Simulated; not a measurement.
# As2F2V2, a composed functional: a self-consistent calculation at fixed positions

Program: an electronic-structure code (development build), plane waves with its own PAW datasets. The cell is a known structure type with other elements put in, at an estimated volume. It was generated, and needn't be a real material.

## Input

Lengths are in Å, energies in eV and positions fractional. Keys for the starting density, mixing and convergence are left out.

```yaml
crystal:
  lattice:
    - [3.328438, 0.0, 0.0]
    - [0.0, 3.328438, 0.0]
    - [0.0, 0.0, 7.531797]
  atoms:
    - { symbol: As, position: [0.25, 0.25, 0.6117] }
    - { symbol: As, position: [0.75, 0.75, 0.3883] }
    - { symbol: F, position: [0.75, 0.25, 0.0] }
    - { symbol: F, position: [0.25, 0.75, 0.0] }
    - { symbol: V, position: [0.25, 0.25, 0.2558] }
    - { symbol: V, position: [0.75, 0.75, 0.7442] }
kpoints:
  mp_grid: { grid: [3, 3, 1], shift: [0, 0, 0] }
magnetization:
  spin_polarized: false
scf:
  occupations: { method: fermi_dirac }
hamiltonian:
  pseudopotentials: { kind: paw }
  xc:
    exchange: pbe
    correlation: pbe
    exx: { coeff: 0.274, omega: 0.259 }
basis:
  ecutwfc: 420
```

## Result

The hybrid ran on the mesh above. Its free energy and density were then corrected to a 5×5×3 mesh, by adding the change that a PBE run showed between the two meshes.

- Free energy: -17151.5486 eV per cell, -2858.5914 eV per atom (its zero depends on the PAW datasets)
- Valence electrons: 70
- k-points at the start of the run: 3
- Spin: not polarised

Electrons near each atom are the smooth valence density's integral over a sphere (radii in Å: As 1.40, F 0.96, V 1.40). The spheres may overlap, only waves up to 11 Å⁻¹ are summed, and the values aren't ionic charges.

| Atom | Electrons |
|---|---|
| As 1 | 14.28 |
| As 2 | 14.28 |
| F 3 | 6.67 |
| F 4 | 6.67 |
| V 5 | 11.92 |
| V 6 | 11.92 |

Long-wave Fourier components of the smooth valence density, as its integral over the cell times exp(-iG·r), in electrons:

| h k l | d, Å | Re | Im |
|---|---|---|---|
| 0 0 1 | 7.532 | -8.53 | 0.00 |
| 0 0 2 | 3.766 | -2.85 | 0.00 |
| 0 1 1 | 3.044 | -3.48 | 0.00 |
| 0 1 -1 | 3.044 | 3.48 | 0.00 |
| 1 0 1 | 3.044 | -3.48 | 0.00 |
| 1 0 -1 | 3.044 | 3.48 | 0.00 |
| 0 0 3 | 2.511 | 21.1 | 0.00 |
| 0 1 2 | 2.494 | -15.9 | 0.00 |
| 0 1 -2 | 2.494 | 15.9 | 0.00 |
| 1 0 2 | 2.494 | -15.9 | 0.00 |
| 1 0 -2 | 2.494 | 15.9 | 0.00 |
| 1 1 0 | 2.354 | -20.7 | 0.00 |
| 1 -1 0 | 2.354 | 20.7 | 0.00 |
| 1 1 1 | 2.246 | 21.7 | 0.00 |

This state isn't known to be the ground state.
